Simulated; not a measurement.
# Sm2Cr2Ge6, a composed functional: a self-consistent calculation at fixed positions

Program: an electronic-structure code (development build), plane waves with its own PAW datasets. The cell is a slab in vacuum. It was generated, and needn't be a real material.

## Input

Lengths are in Å, energies in eV and positions fractional. Keys for the starting density, mixing and convergence are left out.

```yaml
crystal:
  lattice:
    - [6.21601, 0.0, 0.0]
    - [3.151257, 5.332687, 0.0]
    - [0.0, 0.0, 21.30465343]
  atoms:
    - { symbol: Sm, position: [0.345303, 0.336617, 0.59790591] }
    - { symbol: Sm, position: [0.650528, 0.670834, 0.47721933] }
    - { symbol: Cr, position: [0.037789, 0.97222, 0.39897387] }
    - { symbol: Cr, position: [0.005334, 0.035968, 0.51970699] }
    - { symbol: Ge, position: [0.158114, 0.209467, 0.46436777] }
    - { symbol: Ge, position: [0.765175, 0.441421, 0.60102613] }
    - { symbol: Ge, position: [0.646947, 0.159201, 0.46119379] }
    - { symbol: Ge, position: [0.793755, 0.821548, 0.5993894] }
    - { symbol: Ge, position: [0.218633, 0.612723, 0.47363536] }
    - { symbol: Ge, position: [0.416695, 0.801532, 0.59603811] }
kpoints:
  mp_grid: { grid: [4, 4, 1], shift: [0.0, 0.0, 0.0] }
magnetization:
  spin_polarized: false
scf:
  occupations: { method: fermi_dirac }
hamiltonian:
  pseudopotentials: { kind: paw }
  xc: { exchange: r2scan, correlation: pbe }
efield:
  axis: 3
  dipole_correction: true
  amplitude: -0.188
basis:
  ecutwfc: 500
```

## Result

- Free energy: -49077.8114 eV per cell, -4907.7811 eV per atom (its zero depends on the PAW datasets)
- Energy extrapolated to zero smearing: -49077.6114 eV per cell
- Valence electrons: 144
- k-points at the start of the run: 10
- Spin: not polarised

Electrons near each atom are the smooth valence density's integral over a sphere (radii in Å: Sm 1.40, Cr 1.40, Ge 1.40). The spheres may overlap, only waves up to 11 Å⁻¹ are summed, and the values aren't ionic charges.

| Atom | Electrons |
|---|---|
| Sm 1 | 13.69 |
| Sm 2 | 13.78 |
| Cr 3 | 13.17 |
| Cr 4 | 13.68 |
| Ge 5 | 13.30 |
| Ge 6 | 13.24 |
| Ge 7 | 13.06 |
| Ge 8 | 13.03 |
| Ge 9 | 13.06 |
| Ge 10 | 13.28 |

Long-wave Fourier components of the smooth valence density, as its integral over the cell times exp(-iG·r), in electrons:

| h k l | d, Å | Re | Im |
|---|---|---|---|
| 0 0 1 | 21.305 | -128 | 15.9 |
| 0 0 2 | 10.652 | 86.6 | -22.2 |
| 0 0 3 | 7.102 | -36.9 | 14.3 |
| 1 1 0 | 5.389 | 11.6 | -6.47 |
| 1 0 0 | 5.351 | 4.82 | 2.07 |
| 0 1 0 | 5.333 | 9.31 | 3.72 |
| 0 0 4 | 5.326 | -3.27 | 4.98 |
| 1 1 1 | 5.225 | -7.39 | -4.32 |
| 1 1 -1 | 5.225 | -14.2 | 15.4 |
| 1 0 1 | 5.190 | -11.7 | -12.6 |
| 1 0 -1 | 5.190 | 1.88 | 10.8 |
| 0 1 1 | 5.173 | -13.6 | -12.8 |
| 0 1 -1 | 5.173 | -3.55 | 8.01 |
| 1 1 2 | 4.809 | 2.92 | 11.8 |

This state isn't known to be the ground state.
